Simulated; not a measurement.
# DyPd3B, PBE: a self-consistent calculation at fixed positions

Program: an electronic-structure code (development build), plane waves with its own PAW datasets. The cell is strained, with displaced atoms. It was generated, and needn't be a real material.

## Input

Lengths are in Å, energies in eV and positions fractional. Keys for the starting density, mixing and convergence are left out.

```yaml
crystal:
  lattice:
    - [4.170866, 0.003581, -0.004054]
    - [0.003581, 4.185604, -0.025307]
    - [-0.004054, -0.025307, 4.151123]
  atoms:
    - { symbol: Dy, position: [0.973998, 0.022854, 0.995128] }
    - { symbol: Pd, position: [0.988144, 0.526753, 0.483029] }
    - { symbol: Pd, position: [0.531865, 0.009586, 0.521169] }
    - { symbol: Pd, position: [0.483283, 0.450677, 0.974194] }
    - { symbol: B, position: [0.524943, 0.531625, 0.491189] }
kpoints:
  mp_grid: { grid: [4, 4, 4], shift: [0.5, 0.5, 0.5] }
magnetization:
  spin_polarized: true
scf:
  occupations: { method: fermi_dirac, width: 0.0665 }
hamiltonian:
  pseudopotentials: { kind: paw }
  xc: pbe
basis:
  ecutwfc: 420
```

## Result

- Free energy: -31681.8011 eV per cell, -6336.3602 eV per atom (its zero depends on the PAW datasets)
- Energy extrapolated to zero smearing: -31681.7447 eV per cell
- Valence electrons: 77
- k-points at the start of the run: 32
- Spin: collinear
- Total spin moment of the cell: about 4.7 μB

Electrons near each atom are the smooth valence density's integral over a sphere (radii in Å: Dy 1.40, Pd 1.40, B 1.15). The spheres may overlap, only waves up to 11 Å⁻¹ are summed, and the values aren't ionic charges. The spin moments are the program's own, from other spheres that don't overlap.

| Atom | Electrons | Spin moment, μB |
|---|---|---|
| Dy 1 | 17.99 | 4.63 |
| Pd 2 | 17.68 | 0.00 |
| Pd 3 | 17.71 | 0.00 |
| Pd 4 | 17.68 | 0.01 |
| B 5 | 3.46 | 0.00 |

Long-wave Fourier components of the smooth valence density, as its integral over the cell times exp(-iG·r), in electrons:

| h k l | d, Å | Re | Im |
|---|---|---|---|
| 0 1 0 | 4.185 | -0.20 | -4.62 |
| 1 0 0 | 4.171 | -0.80 | 5.23 |
| 0 0 1 | 4.151 | -0.92 | 3.03 |
| 0 1 -1 | 2.965 | 1.76 | -8.23 |
| 1 1 0 | 2.957 | 1.64 | 8.45 |
| 1 -1 0 | 2.952 | 1.91 | 0.33 |
| 1 0 -1 | 2.945 | 2.12 | 1.60 |
| 1 0 1 | 2.939 | 1.97 | -6.62 |
| 0 1 1 | 2.929 | 3.60 | -5.34 |
| 1 1 -1 | 2.420 | 37.6 | -0.44 |
| 1 -1 1 | 2.414 | 36.4 | 3.69 |
| 1 -1 -1 | 2.397 | 36.6 | 0.70 |
| 1 1 1 | 2.397 | 35.5 | 2.48 |
| 0 2 0 | 2.093 | 30.9 | -1.77 |

This state isn't known to be the ground state. An open f shell has many self-consistent states, and a run often ends in a higher one.
